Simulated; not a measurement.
# SiCo2Mn, HSE06: a self-consistent calculation at fixed positions

Program: an electronic-structure code (development build), plane waves with its own PAW datasets. The cell matches entry 1539797 of the Crystallography Open Database, at 1.012 times its volume per atom.

## Input

Lengths are in Å, energies in eV and positions fractional. Keys for the starting density, mixing and convergence are left out.

```yaml
crystal:
  lattice:
    - [0.0, 2.821552, 2.821552]
    - [2.821552, 0.0, 2.821552]
    - [2.821552, 2.821552, 0.0]
  atoms:
    - { symbol: Si, position: [0.5, 0.5, 0.5] }
    - { symbol: Co, position: [0.25, 0.25, 0.25] }
    - { symbol: Co, position: [0.75, 0.75, 0.75] }
    - { symbol: Mn, position: [0.0, 0.0, 0.0] }
kpoints:
  mp_grid: { grid: [3, 3, 3], shift: [0, 0, 0] }
magnetization:
  spin_polarized: false
scf:
  occupations: { method: fermi_dirac }
hamiltonian:
  pseudopotentials: { kind: paw }
  xc: hse06
basis:
  ecutwfc: 420
```

## Result

The hybrid ran on the mesh above. Its free energy and density were then corrected to a 6×6×6 mesh, by adding the change that a PBE run showed between the two meshes.

- Free energy: -14779.3639 eV per cell, -3694.8410 eV per atom (its zero depends on the PAW datasets)
- Valence electrons: 53
- k-points at the start of the run: 4
- Spin: not polarised

Electrons near each atom are the smooth valence density's integral over a sphere (radii in Å: Si 1.40, Co 1.39, Mn 1.40). The spheres may overlap, only waves up to 11 Å⁻¹ are summed, and the values aren't ionic charges.

| Atom | Electrons |
|---|---|
| Si 1 | 3.72 |
| Co 2 | 17.13 |
| Co 3 | 17.13 |
| Mn 4 | 14.90 |

Long-wave Fourier components of the smooth valence density, as its integral over the cell times exp(-iG·r), in electrons:

| h k l | d, Å | Re | Im |
|---|---|---|---|
| 0 0 1 | 3.258 | 9.62 | 0.00 |
| 0 1 0 | 3.258 | 9.62 | 0.00 |
| 1 0 0 | 3.258 | 9.62 | 0.00 |
| 1 1 1 | 3.258 | 9.62 | 0.00 |
| 0 1 1 | 2.822 | -13.6 | 0.00 |
| 1 0 1 | 2.822 | -13.6 | 0.00 |
| 1 1 0 | 2.822 | -13.6 | 0.00 |
| 0 1 -1 | 1.995 | 26.5 | 0.00 |
| 1 0 -1 | 1.995 | 26.5 | 0.00 |
| 1 1 2 | 1.995 | 26.5 | 0.00 |
| 1 2 1 | 1.995 | 26.5 | 0.00 |
| 1 -1 0 | 1.995 | 26.5 | 0.00 |
| 2 1 1 | 1.995 | 26.5 | 0.00 |
| 0 1 2 | 1.702 | 6.40 | 0.00 |

This state isn't known to be the ground state.
